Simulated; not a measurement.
# Zn2Cr4O8F, PBE: a self-consistent calculation at fixed positions

Program: an electronic-structure code (development build), plane waves with its own PAW datasets. The cell is a crystal's, with a point defect. It was generated, and needn't be a real material.

## Input

Lengths are in Å, energies in eV and positions fractional. Keys for the starting density, mixing and convergence are left out.

```yaml
crystal:
  lattice:
    - [-0.023411, 4.087814, 4.155586]
    - [4.219477, -0.073867, 4.206041]
    - [4.182757, 4.10155, -0.037146]
  atoms:
    - { symbol: Zn, position: [0.384268, 0.368921, 0.374324] }
    - { symbol: Zn, position: [0.611013, 0.630703, 0.608358] }
    - { symbol: Cr, position: [0.989075, 0.999549, 0.011878] }
    - { symbol: Cr, position: [0.495905, 0.999332, 0.016537] }
    - { symbol: Cr, position: [0.002777, 0.00491, 0.496443] }
    - { symbol: Cr, position: [0.990817, 0.503637, 0.985361] }
    - { symbol: O, position: [0.249031, 0.25529, 0.220632] }
    - { symbol: O, position: [0.222135, 0.761387, 0.756795] }
    - { symbol: O, position: [0.241057, 0.237869, 0.784917] }
    - { symbol: O, position: [0.758402, 0.218728, 0.777823] }
    - { symbol: O, position: [0.792019, 0.283958, 0.2228] }
    - { symbol: O, position: [0.757498, 0.7666, 0.778584] }
    - { symbol: O, position: [0.232736, 0.769432, 0.257478] }
    - { symbol: O, position: [0.777655, 0.76516, 0.231841] }
    - { symbol: F, position: [0.009188, 0.607301, 0.544644] }
kpoints:
  mp_grid: { grid: [4, 4, 4], shift: [0.5, 0.0, 0.5] }
magnetization:
  spin_polarized: false
scf:
  occupations: { method: fermi_dirac }
  lower_state_search: "off"
hamiltonian:
  pseudopotentials: { kind: paw }
  xc: pbe
basis:
  ecutwfc: 420
```

## Result

- Free energy: -25490.7167 eV per cell, -1699.3811 eV per atom (its zero depends on the PAW datasets)
- Energy extrapolated to zero smearing: -25490.3960 eV per cell
- Valence electrons: 135
- k-points at the start of the run: 32
- Spin: not polarised

Electrons near each atom are the smooth valence density's integral over a sphere (radii in Å: Zn 1.40, Cr 1.40, O 0.95, F 0.96). The spheres may overlap, only waves up to 11 Å⁻¹ are summed, and the values aren't ionic charges.

| Atom | Electrons |
|---|---|
| Zn 1 | 12.00 |
| Zn 2 | 12.00 |
| Cr 3 | 14.13 |
| Cr 4 | 14.03 |
| Cr 5 | 13.89 |
| Cr 6 | 14.55 |
| O 7 | 5.72 |
| O 8 | 5.72 |
| O 9 | 5.72 |
| O 10 | 5.71 |
| O 11 | 5.78 |
| O 12 | 5.78 |
| O 13 | 5.73 |
| O 14 | 5.76 |
| F 15 | 6.90 |

Long-wave Fourier components of the smooth valence density, as its integral over the cell times exp(-iG·r), in electrons:

| h k l | d, Å | Re | Im |
|---|---|---|---|
| 0 1 0 | 4.890 | 6.79 | 4.05 |
| 0 0 1 | 4.833 | 7.55 | -0.40 |
| 1 0 0 | 4.811 | 18.9 | 0.15 |
| 1 1 1 | 4.775 | -11.0 | -4.32 |
| 0 1 1 | 4.213 | 4.03 | -7.46 |
| 1 1 0 | 4.199 | -4.32 | 4.06 |
| 1 0 1 | 4.131 | -3.35 | 4.64 |
| 1 2 1 | 2.978 | -16.0 | 8.28 |
| 0 1 -1 | 2.976 | 21.8 | -3.72 |
| 1 -1 0 | 2.971 | 12.5 | -3.87 |
| 1 0 -1 | 2.969 | 11.9 | 0.33 |
| 1 1 2 | 2.928 | -18.3 | 1.66 |
| 2 1 1 | 2.914 | -14.4 | -7.71 |
| 0 2 1 | 2.552 | 28.1 | 5.01 |

This state isn't known to be the ground state.
